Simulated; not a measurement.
# Ir4Er4Si4, PBEsol: a self-consistent calculation at fixed positions

Program: an electronic-structure code (development build), plane waves with its own PAW datasets. The cell is a slab in vacuum. It was generated, and needn't be a real material.

## Input

Lengths are in Å, energies in eV and positions fractional. Keys for the starting density, mixing and convergence are left out.

```yaml
crystal:
  lattice:
    - [4.181497, 0.0, 0.0]
    - [-0.021184, 7.304049, 0.0]
    - [0.0, 0.0, 22.52361579]
  atoms:
    - { symbol: Ir, position: [0.239103, 0.429459, 0.43438396] }
    - { symbol: Ir, position: [0.722283, 0.915352, 0.37738168] }
    - { symbol: Ir, position: [0.251537, 0.048935, 0.57645604] }
    - { symbol: Ir, position: [0.725534, 0.551176, 0.52378656] }
    - { symbol: Er, position: [0.224406, 0.65904, 0.61858471] }
    - { symbol: Er, position: [0.719048, 0.173626, 0.48014001] }
    - { symbol: Er, position: [0.223327, 0.796053, 0.4736286] }
    - { symbol: Er, position: [0.758441, 0.298189, 0.62261832] }
    - { symbol: Si, position: [0.235862, 0.104448, 0.39405296] }
    - { symbol: Si, position: [0.754752, 0.612346, 0.41743793] }
    - { symbol: Si, position: [0.211295, 0.358161, 0.5394743] }
    - { symbol: Si, position: [0.747087, 0.893794, 0.56944232] }
kpoints:
  mp_grid: { grid: [4, 3, 1], shift: [0.5, 0.5, 0.0] }
magnetization:
  spin_polarized: false
scf:
  occupations: { method: gaussian, width: 0.0126 }
  lower_state_search: "off"
hamiltonian:
  pseudopotentials: { kind: paw }
  xc: pbesol
efield:
  axis: 3
  dipole_correction: true
  amplitude: 0.093
basis:
  ecutwfc: 420
```

## Result

- Free energy: -97574.5444 eV per cell, -8131.2120 eV per atom (its zero depends on the PAW datasets)
- Energy extrapolated to zero smearing: -97574.5360 eV per cell
- Valence electrons: 172
- k-points at the start of the run: 6
- Spin: not polarised

Electrons near each atom are the smooth valence density's integral over a sphere (radii in Å: Ir 1.40, Er 1.40, Si 1.40). The spheres may overlap, only waves up to 11 Å⁻¹ are summed, and the values aren't ionic charges.

| Atom | Electrons |
|---|---|
| Ir 1 | 16.08 |
| Ir 2 | 15.89 |
| Ir 3 | 16.20 |
| Ir 4 | 16.14 |
| Er 5 | 20.12 |
| Er 6 | 20.23 |
| Er 7 | 20.23 |
| Er 8 | 20.16 |
| Si 9 | 3.33 |
| Si 10 | 3.67 |
| Si 11 | 3.91 |
| Si 12 | 3.65 |

Long-wave Fourier components of the smooth valence density, as its integral over the cell times exp(-iG·r), in electrons:

| h k l | d, Å | Re | Im |
|---|---|---|---|
| 0 0 1 | 22.524 | -148 | 13.6 |
| 0 0 2 | 11.262 | 87.9 | -17.9 |
| 0 0 3 | 7.508 | -23.2 | 9.24 |
| 0 1 0 | 7.304 | -1.77 | 0.15 |
| 0 1 1 | 6.948 | 8.45 | -12.1 |
| 0 1 -1 | 6.948 | -4.81 | 12.5 |
| 0 1 2 | 6.128 | -10.7 | 14.4 |
| 0 1 -2 | 6.128 | 6.97 | -16.0 |
| 0 0 4 | 5.631 | -17.5 | 8.52 |
| 0 1 3 | 5.235 | 6.85 | -5.24 |
| 0 1 -3 | 5.235 | -3.66 | 7.36 |
| 0 0 5 | 4.505 | 23.4 | -26.8 |
| 0 1 4 | 4.460 | 0.47 | -8.36 |
| 0 1 -4 | 4.460 | -2.48 | 7.65 |

This state isn't known to be the ground state.
